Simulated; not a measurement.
# O8V4, a composed functional: a self-consistent calculation at fixed positions

Program: an electronic-structure code (development build), plane waves with its own PAW datasets. The cell matches entry 1521122 of the Crystallography Open Database, at 1.000 times its volume per atom.

## Input

Lengths are in Å, energies in eV and positions fractional. Keys for the starting density, mixing and convergence are left out.

```yaml
crystal:
  lattice:
    - [4.5415, 2.8815, 0.0]
    - [4.5415, -2.8815, 0.0]
    - [0.02373, 0.0, -4.53194]
  atoms:
    - { symbol: O, position: [0.122, 0.122, 0.221], spin: 0.0 }
    - { symbol: O, position: [0.878, 0.878, 0.779], spin: 0.0 }
    - { symbol: V, position: [0.265, 0.735, 0.0], spin: 2.0 }
    - { symbol: V, position: [0.735, 0.265, 0.0], spin: -2.0 }
    - { symbol: V, position: [0.24, 0.24, 0.493], spin: 2.0 }
    - { symbol: V, position: [0.76, 0.76, 0.507], spin: -2.0 }
    - { symbol: O, position: [0.371, 0.901, 0.693], spin: 0.0 }
    - { symbol: O, position: [0.099, 0.629, 0.307], spin: 0.0 }
    - { symbol: O, position: [0.629, 0.099, 0.307], spin: 0.0 }
    - { symbol: O, position: [0.901, 0.371, 0.693], spin: 0.0 }
    - { symbol: O, position: [0.608, 0.608, 0.202], spin: 0.0 }
    - { symbol: O, position: [0.392, 0.392, 0.798], spin: 0.0 }
kpoints:
  mp_grid: { grid: [4, 4, 4], shift: [0.5, 0.5, 0.0] }
magnetization:
  spin_polarized: true
scf:
  occupations: { method: fermi_dirac, width: 0.0226 }
hamiltonian:
  pseudopotentials: { kind: paw }
  xc: { exchange: rpbe, correlation: pbe }
basis:
  ecutwfc: 420
```

## Result

- Free energy: -16227.6104 eV per cell, -1352.3009 eV per atom (its zero depends on the PAW datasets)
- Energy extrapolated to zero smearing: -16227.6092 eV per cell
- Valence electrons: 100
- k-points at the start of the run: 32
- Spin: collinear
- Total spin moment of the cell: about 0.0 μB

Electrons near each atom are the smooth valence density's integral over a sphere (radii in Å: O 0.95, V 1.40). The spheres may overlap, only waves up to 11 Å⁻¹ are summed, and the values aren't ionic charges. The spin moments are the program's own, from other spheres that don't overlap.

| Atom | Electrons | Spin moment, μB |
|---|---|---|
| O 1 | 5.82 | -0.03 |
| O 2 | 5.82 | 0.03 |
| V 3 | 13.25 | 0.68 |
| V 4 | 13.25 | -0.68 |
| V 5 | 13.97 | 0.42 |
| V 6 | 13.97 | -0.42 |
| O 7 | 5.76 | -0.04 |
| O 8 | 5.76 | -0.02 |
| O 9 | 5.76 | 0.04 |
| O 10 | 5.76 | 0.02 |
| O 11 | 5.76 | 0.01 |
| O 12 | 5.76 | -0.01 |

Long-wave Fourier components of the smooth valence density, as its integral over the cell times exp(-iG·r), in electrons:

| h k l | d, Å | Re | Im |
|---|---|---|---|
| 1 1 0 | 4.541 | -0.10 | 0.00 |
| 0 0 1 | 4.532 | -2.35 | 0.00 |
| 0 1 1 | 3.321 | -4.47 | 0.00 |
| 1 0 1 | 3.321 | -4.47 | 0.00 |
| 0 1 -1 | 3.312 | -3.93 | 0.00 |
| 1 0 -1 | 3.312 | -3.92 | 0.00 |
| 1 1 1 | 3.216 | 34.9 | 0.00 |
| 1 1 -1 | 3.200 | 36.1 | 0.00 |
| 1 -1 0 | 2.881 | 0.58 | 0.00 |
| 1 2 0 | 2.680 | -7.48 | 0.00 |
| 2 1 0 | 2.680 | -7.48 | 0.00 |
| 0 2 0 | 2.433 | -23.5 | 0.00 |
| 2 0 0 | 2.433 | -23.5 | 0.00 |
| 1 -1 1 | 2.432 | -18.7 | 0.00 |

This state isn't known to be the ground state.
